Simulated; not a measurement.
# CeCuSe3, HSE06: a self-consistent calculation at fixed positions

Program: an electronic-structure code (development build), plane waves with its own PAW datasets. The cell is a known structure type with other elements put in, at an estimated volume. It was generated, and needn't be a real material.

## Input

Lengths are in Å, energies in eV and positions fractional. Keys for the starting density, mixing and convergence are left out.

```yaml
crystal:
  lattice:
    - [0.0, 4.648772, 0.0]
    - [4.648772, 0.0, 0.0]
    - [2.324386, 2.324386, -5.710001]
  atoms:
    - { symbol: Ce, position: [0.1365, 0.1365, 0.727] }
    - { symbol: Cu, position: [0.5221, 0.5221, 0.9558] }
    - { symbol: Se, position: [0.8858, 0.3858, 0.2284] }
    - { symbol: Se, position: [0.3858, 0.8858, 0.2284] }
    - { symbol: Se, position: [0.7504, 0.7504, 0.4992] }
kpoints:
  mp_grid: { grid: [3, 3, 2], shift: [0, 0, 0] }
magnetization:
  spin_polarized: false
scf:
  occupations: { method: cold, width: 0.0893 }
hamiltonian:
  pseudopotentials: { kind: paw }
  xc: hse06
basis:
  ecutwfc: 420
```

## Result

The hybrid ran on the mesh above. Its free energy and density were then corrected to a 4×4×3 mesh, by adding the change that a PBE run showed between the two meshes.

- Free energy: -29614.2966 eV per cell, -5922.8593 eV per atom (its zero depends on the PAW datasets)
- Valence electrons: 79
- Spin: not polarised

Electrons near each atom are the smooth valence density's integral over a sphere (radii in Å: Ce 1.40, Cu 1.40, Se 1.40). The spheres may overlap, only waves up to 11 Å⁻¹ are summed, and the values aren't ionic charges.

| Atom | Electrons |
|---|---|
| Ce 1 | 9.05 |
| Cu 2 | 18.25 |
| Se 3 | 14.83 |
| Se 4 | 14.80 |
| Se 5 | 14.92 |

Long-wave Fourier components of the smooth valence density, as its integral over the cell times exp(-iG·r), in electrons:

| h k l | d, Å | Re | Im |
|---|---|---|---|
| 0 0 1 | 5.710 | 5.30 | -14.8 |
| 0 1 0 | 4.306 | -11.8 | 10.0 |
| 0 1 1 | 4.306 | -11.8 | -10.0 |
| 1 0 0 | 4.306 | -11.8 | 10.0 |
| 1 0 1 | 4.306 | -11.8 | -10.0 |
| 1 1 1 | 3.287 | 8.85 | 0.00 |
| 1 -1 0 | 3.287 | 8.86 | 0.00 |
| 0 1 2 | 2.945 | -16.9 | 7.20 |
| 0 1 -1 | 2.945 | -16.9 | -7.19 |
| 1 0 2 | 2.945 | -16.9 | 7.16 |
| 1 0 -1 | 2.945 | -16.9 | -7.18 |
| 0 0 2 | 2.855 | -1.56 | 0.77 |
| 1 1 0 | 2.849 | -0.19 | -28.7 |
| 1 1 2 | 2.849 | -0.18 | 28.8 |

This state isn't known to be the ground state.
